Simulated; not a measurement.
# Nb4Ga10, r2SCAN: a self-consistent calculation at fixed positions

Program: an electronic-structure code (development build), plane waves with its own PAW datasets. The cell is a known structure type with other elements put in, at an estimated volume. It was generated, and needn't be a real material.

## Input

Lengths are in Å, energies in eV and positions fractional. Keys for the starting density, mixing and convergence are left out.

```yaml
crystal:
  lattice:
    - [9.178795, 0.0, 0.0]
    - [0.0, 9.178795, 0.0]
    - [0.0, 0.0, 2.7563]
  atoms:
    - { symbol: Nb, position: [0.3197, 0.8197, 0.5] }
    - { symbol: Nb, position: [0.1803, 0.3197, 0.5] }
    - { symbol: Nb, position: [0.6803, 0.1803, 0.5] }
    - { symbol: Nb, position: [0.8197, 0.6803, 0.5] }
    - { symbol: Ga, position: [0.29368, 0.5603, 0.0] }
    - { symbol: Ga, position: [0.4397, 0.29368, 0.0] }
    - { symbol: Ga, position: [0.70632, 0.4397, 0.0] }
    - { symbol: Ga, position: [0.5603, 0.70632, 0.0] }
    - { symbol: Ga, position: [0.79368, 0.9397, 0.0] }
    - { symbol: Ga, position: [0.9397, 0.20632, 0.0] }
    - { symbol: Ga, position: [0.20632, 0.0603, 0.0] }
    - { symbol: Ga, position: [0.0603, 0.79368, 0.0] }
    - { symbol: Ga, position: [0.5, 0.0, 0.0] }
    - { symbol: Ga, position: [0.0, 0.5, 0.0] }
kpoints:
  mp_grid: { grid: [2, 2, 6], shift: [0.0, 0.0, 0.5] }
magnetization:
  spin_polarized: false
scf:
  occupations: { method: cold, width: 0.0161 }
  lower_state_search: "off"
hamiltonian:
  pseudopotentials: { kind: paw }
  xc: r2scan
basis:
  ecutwfc: 500
```

## Result

- Free energy: -56161.4703 eV per cell, -4011.5336 eV per atom (its zero depends on the PAW datasets)
- Energy extrapolated to zero smearing: -56161.4698 eV per cell
- Valence electrons: 182
- k-points at the start of the run: 9
- Spin: not polarised

Electrons near each atom are the smooth valence density's integral over a sphere (radii in Å: Nb 1.40, Ga 1.40). The spheres may overlap, only waves up to 11 Å⁻¹ are summed, and the values aren't ionic charges.

| Atom | Electrons |
|---|---|
| Nb 1 | 11.51 |
| Nb 2 | 11.51 |
| Nb 3 | 11.51 |
| Nb 4 | 11.51 |
| Ga 5 | 12.20 |
| Ga 6 | 12.20 |
| Ga 7 | 12.20 |
| Ga 8 | 12.20 |
| Ga 9 | 12.20 |
| Ga 10 | 12.20 |
| Ga 11 | 12.20 |
| Ga 12 | 12.20 |
| Ga 13 | 12.36 |
| Ga 14 | 12.36 |

Long-wave Fourier components of the smooth valence density, as its integral over the cell times exp(-iG·r), in electrons:

| h k l | d, Å | Re | Im |
|---|---|---|---|
| 1 1 0 | 6.490 | -7.89 | 0.00 |
| 1 -1 0 | 6.490 | -7.89 | 0.00 |
| 0 2 0 | 4.589 | -8.50 | 0.00 |
| 2 0 0 | 4.589 | -8.50 | 0.00 |
| 1 2 0 | 4.105 | 5.42 | 0.00 |
| 1 -2 0 | 4.105 | -5.42 | 0.00 |
| 2 1 0 | 4.105 | -5.42 | 0.00 |
| 2 -1 0 | 4.105 | 5.42 | 0.00 |
| 2 2 0 | 3.245 | -15.9 | 0.00 |
| 2 -2 0 | 3.245 | -15.9 | 0.00 |
| 1 3 0 | 2.903 | -27.4 | 0.00 |
| 1 -3 0 | 2.903 | -27.4 | 0.00 |
| 3 1 0 | 2.903 | -27.4 | 0.00 |
| 3 -1 0 | 2.903 | -27.4 | 0.00 |

This state isn't known to be the ground state.
